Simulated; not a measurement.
# Hg2, a composed functional: a self-consistent calculation at fixed positions

Program: an electronic-structure code (development build), plane waves with its own PAW datasets. The cell is a known structure type with other elements put in, then strained and with its atoms displaced. It was generated, and needn't be a real material.

## Input

Lengths are in Å, energies in eV and positions fractional. Keys for the starting density, mixing and convergence are left out.

```yaml
crystal:
  lattice:
    - [3.717896, -0.018735, 0.010755]
    - [-0.018735, 3.699805, -0.002928]
    - [0.010755, -0.002928, 3.697388]
  atoms:
    - { symbol: Hg, position: [0.501062, 0.513407, 0.492126] }
    - { symbol: Hg, position: [0.012821, 0.002641, 0.998661] }
kpoints:
  mp_grid: { grid: [5, 5, 5], shift: [0.0, 0.0, 0.5] }
magnetization:
  spin_polarized: false
scf:
  occupations: { method: gaussian, width: 0.1346 }
  lower_state_search: "off"
hamiltonian:
  pseudopotentials: { kind: paw }
  xc:
    exchange: { pbe: { weight: 1.0, kappa: 0.838, mu: 0.1304 } }
    correlation: pbe
basis:
  ecutwfc: 420
```

## Result

- Free energy: -27328.8556 eV per cell, -13664.4278 eV per atom (its zero depends on the PAW datasets)
- Energy extrapolated to zero smearing: -27328.8514 eV per cell
- Valence electrons: 40
- k-points at the start of the run: 63
- Spin: not polarised

Electrons near each atom are the smooth valence density's integral over a sphere (radii in Å: Hg 1.40). The spheres may overlap, only waves up to 11 Å⁻¹ are summed, and the values aren't ionic charges.

| Atom | Electrons |
|---|---|
| Hg 1 | 18.48 |
| Hg 2 | 18.48 |

Long-wave Fourier components of the smooth valence density, as its integral over the cell times exp(-iG·r), in electrons:

| h k l | d, Å | Re | Im |
|---|---|---|---|
| 1 0 0 | 3.718 | -0.05 | -1.07 |
| 0 1 0 | 3.700 | 0.05 | 0.98 |
| 0 0 1 | 3.697 | 0.02 | -0.59 |
| 1 -1 0 | 2.636 | 22.1 | 0.15 |
| 1 0 1 | 2.629 | 22.1 | -0.32 |
| 0 1 -1 | 2.617 | 21.9 | -1.74 |
| 1 0 -1 | 2.614 | 21.9 | -1.59 |
| 0 1 1 | 2.613 | 22.0 | -0.47 |
| 1 1 0 | 2.609 | 21.8 | -2.06 |
| 1 -1 1 | 2.151 | 0.06 | -1.58 |
| 1 -1 -1 | 2.141 | -0.02 | -0.87 |
| 1 1 1 | 2.135 | -0.03 | -0.41 |
| 1 1 -1 | 2.129 | 0.04 | 0.30 |
| 2 0 0 | 1.859 | 13.7 | -1.19 |

This state isn't known to be the ground state.
